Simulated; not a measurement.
# YbSe, ωPBEh: a self-consistent calculation at fixed positions

Program: an electronic-structure code (development build), plane waves with its own PAW datasets. The cell is a known structure type with other elements put in, at an estimated volume. It was generated, and needn't be a real material.

## Input

Lengths are in Å, energies in eV and positions fractional. Keys for the starting density, mixing and convergence are left out.

```yaml
crystal:
  lattice:
    - [0.0, 2.886862, 2.886862]
    - [2.886862, 0.0, 2.886862]
    - [2.886862, 2.886862, 0.0]
  atoms:
    - { symbol: Yb, position: [0.0, 0.0, 0.0], spin: 1.0 }
    - { symbol: Se, position: [0.5, 0.5, 0.5] }
kpoints:
  mp_grid: { grid: [3, 3, 3], shift: [0, 0, 0] }
magnetization:
  spin_polarized: true
scf:
  occupations: { method: methfessel_paxton, width: 0.1492 }
hamiltonian:
  pseudopotentials: { kind: paw }
  xc: wpbeh
basis:
  ecutwfc: 420
```

## Result

The hybrid ran on the mesh above. Its free energy and density were then corrected to a 5×5×5 mesh, by adding the change that a PBE run showed between the two meshes.

- Free energy: -19259.4208 eV per cell, -9629.7104 eV per atom (its zero depends on the PAW datasets)
- Valence electrons: 40
- k-points at the start of the run: 4
- Spin: collinear, with every site's spin moment under 0.01 μB

Electrons near each atom are the smooth valence density's integral over a sphere (radii in Å: Yb 1.40, Se 1.40). The spheres may overlap, only waves up to 11 Å⁻¹ are summed, and the values aren't ionic charges.

| Atom | Electrons |
|---|---|
| Yb 1 | 22.13 |
| Se 2 | 15.23 |

Long-wave Fourier components of the smooth valence density, as its integral over the cell times exp(-iG·r), in electrons:

| h k l | d, Å | Re | Im |
|---|---|---|---|
| 0 0 1 | 3.333 | 5.83 | 0.00 |
| 0 1 0 | 3.333 | 5.83 | 0.00 |
| 1 0 0 | 3.333 | 5.83 | 0.00 |
| 1 1 1 | 3.333 | 5.83 | 0.00 |
| 0 1 1 | 2.887 | 26.9 | 0.00 |
| 1 0 1 | 2.887 | 26.9 | 0.00 |
| 1 1 0 | 2.887 | 26.9 | 0.00 |
| 0 1 -1 | 2.041 | 20.2 | 0.00 |
| 1 0 -1 | 2.041 | 20.2 | 0.00 |
| 1 1 2 | 2.041 | 20.2 | 0.00 |
| 1 2 1 | 2.041 | 20.2 | 0.00 |
| 1 -1 0 | 2.041 | 20.2 | 0.00 |
| 2 1 1 | 2.041 | 20.2 | 0.00 |
| 0 1 2 | 1.741 | 3.53 | 0.00 |

This state isn't known to be the ground state.
